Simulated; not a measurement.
# Cu, PBE: a self-consistent calculation at fixed positions

Program: an electronic-structure code (development build), plane waves with its own PAW datasets. The system is an isolated atom, molecule or cluster in a periodic box.

## Input

Lengths are in Å, energies in eV and positions fractional. Keys for the starting density, mixing and convergence are left out.

```yaml
crystal:
  lattice:
    - [9.462921, 0.0, 0.0]
    - [0.0, 7.934647, 0.0]
    - [0.0, 0.0, 7.24919]
  atoms:
    - { symbol: Cu, position: [0.975017, 0.504986, 0.749886] }
kpoints:
  mp_grid: { grid: [1, 1, 1], shift: [0.0, 0.0, 0.0] }
magnetization:
  spin_polarized: false
scf:
  occupations: { method: fermi_dirac }
  lower_state_search: "off"
hamiltonian:
  pseudopotentials: { kind: paw }
  xc: pbe
basis:
  ecutwfc: 420
```

## Result

- Free energy: -6621.5976 eV per cell, -6621.5976 eV per atom (its zero depends on the PAW datasets)
- Energy extrapolated to zero smearing: -6621.5145 eV per cell
- Valence electrons: 19
- k-points at the start of the run: 1
- Spin: not polarised

Electrons near each atom are the smooth valence density's integral over a sphere (radii in Å: Cu 1.40). The spheres may overlap, only waves up to 11 Å⁻¹ are summed, and the values aren't ionic charges.

| Atom | Electrons |
|---|---|
| Cu 1 | 17.89 |

Long-wave Fourier components of the smooth valence density, as its integral over the cell times exp(-iG·r), in electrons:

| h k l | d, Å | Re | Im |
|---|---|---|---|
| 1 0 0 | 9.463 | 18.1 | 2.87 |
| 0 1 0 | 7.935 | -18.1 | 0.57 |
| 0 0 1 | 7.249 | -0.01 | 18.0 |
| 1 1 0 | 6.080 | -17.5 | -2.20 |
| 1 -1 0 | 6.080 | -17.3 | -3.29 |
| 1 0 1 | 5.755 | -2.74 | 17.2 |
| 1 0 -1 | 5.755 | 2.71 | -17.2 |
| 0 1 1 | 5.352 | -0.53 | -17.2 |
| 0 1 -1 | 5.352 | 0.55 | 17.2 |
| 2 0 0 | 4.731 | 16.0 | 5.20 |
| 1 1 1 | 4.659 | 2.11 | -16.6 |
| 1 1 -1 | 4.659 | -2.09 | 16.6 |
| 1 -1 1 | 4.659 | 3.15 | -16.5 |
| 1 -1 -1 | 4.659 | -3.13 | 16.5 |

This state isn't known to be the ground state.
